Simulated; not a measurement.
# SeNi, r2SCAN +U: a self-consistent calculation at fixed positions

Program: an electronic-structure code (development build), plane waves with its own PAW datasets. The cell is a known structure type with other elements put in, at an estimated volume. It was generated, and needn't be a real material.

## Input

Lengths are in Å, energies in eV and positions fractional. Keys for the starting density, mixing and convergence are left out.

```yaml
crystal:
  lattice:
    - [0.0, 2.57045045, 2.57045045]
    - [2.57045045, 0.0, 2.57045045]
    - [2.57045045, 2.57045045, 0.0]
  atoms:
    - { symbol: Se, position: [0.5, 0.5, 0.5] }
    - { symbol: Ni, position: [0.0, 0.0, 0.0] }
kpoints:
  mp_grid: { grid: [6, 6, 6], shift: [0.0, 0.0, 0.0] }
magnetization:
  spin_polarized: false
scf:
  occupations: { method: fermi_dirac }
  lower_state_search: "off"
hamiltonian:
  pseudopotentials: { kind: paw }
  xc: r2scan
  hubbard:
    projectors: all-electron-ortho-atomic
    sites: [{ species: Ni, l: d, u_eff: 1.56 }]
basis:
  ecutwfc: 500
```

## Result

- Free energy: -11322.9763 eV per cell, -5661.4881 eV per atom (its zero depends on the PAW datasets)
- Energy extrapolated to zero smearing: -11322.9462 eV per cell
- Valence electrons: 34
- k-points at the start of the run: 16
- Spin: not polarised

Electrons near each atom are the smooth valence density's integral over a sphere (radii in Å: Se 1.40, Ni 1.38). The spheres may overlap, only waves up to 11 Å⁻¹ are summed, and the values aren't ionic charges.

| Atom | Electrons |
|---|---|
| Se 1 | 15.09 |
| Ni 2 | 17.45 |

Eigenvalues of the Hubbard occupation matrices (for one spin):

- Ni 2 3d: 0.74 0.74 0.98 0.98 0.98

Long-wave Fourier components of the smooth valence density, as the integral over the cell of the density times exp(-iG·r), in electrons:

| h k l | d, Å | Re | Im |
|---|---|---|---|
| 0 0 1 | 2.968 | 2.76 | 0.00 |
| 0 1 0 | 2.968 | 2.76 | 0.00 |
| 1 0 0 | 2.968 | 2.76 | 0.00 |
| 1 1 1 | 2.968 | 2.76 | 0.00 |
| 0 1 1 | 2.571 | 22.2 | 0.00 |
| 1 0 1 | 2.571 | 22.2 | 0.00 |
| 1 1 0 | 2.571 | 22.2 | 0.00 |
| 0 1 -1 | 1.818 | 16.7 | 0.00 |
| 1 0 -1 | 1.818 | 16.7 | 0.00 |
| 1 1 2 | 1.818 | 16.7 | 0.00 |
| 1 2 1 | 1.818 | 16.7 | 0.00 |
| 1 -1 0 | 1.818 | 16.7 | 0.00 |
| 2 1 1 | 1.818 | 16.7 | 0.00 |
| 0 1 2 | 1.550 | 2.38 | 0.00 |

This state isn't known to be the ground state. Spin polarisation was switched off, and a magnetic state may lie much lower.
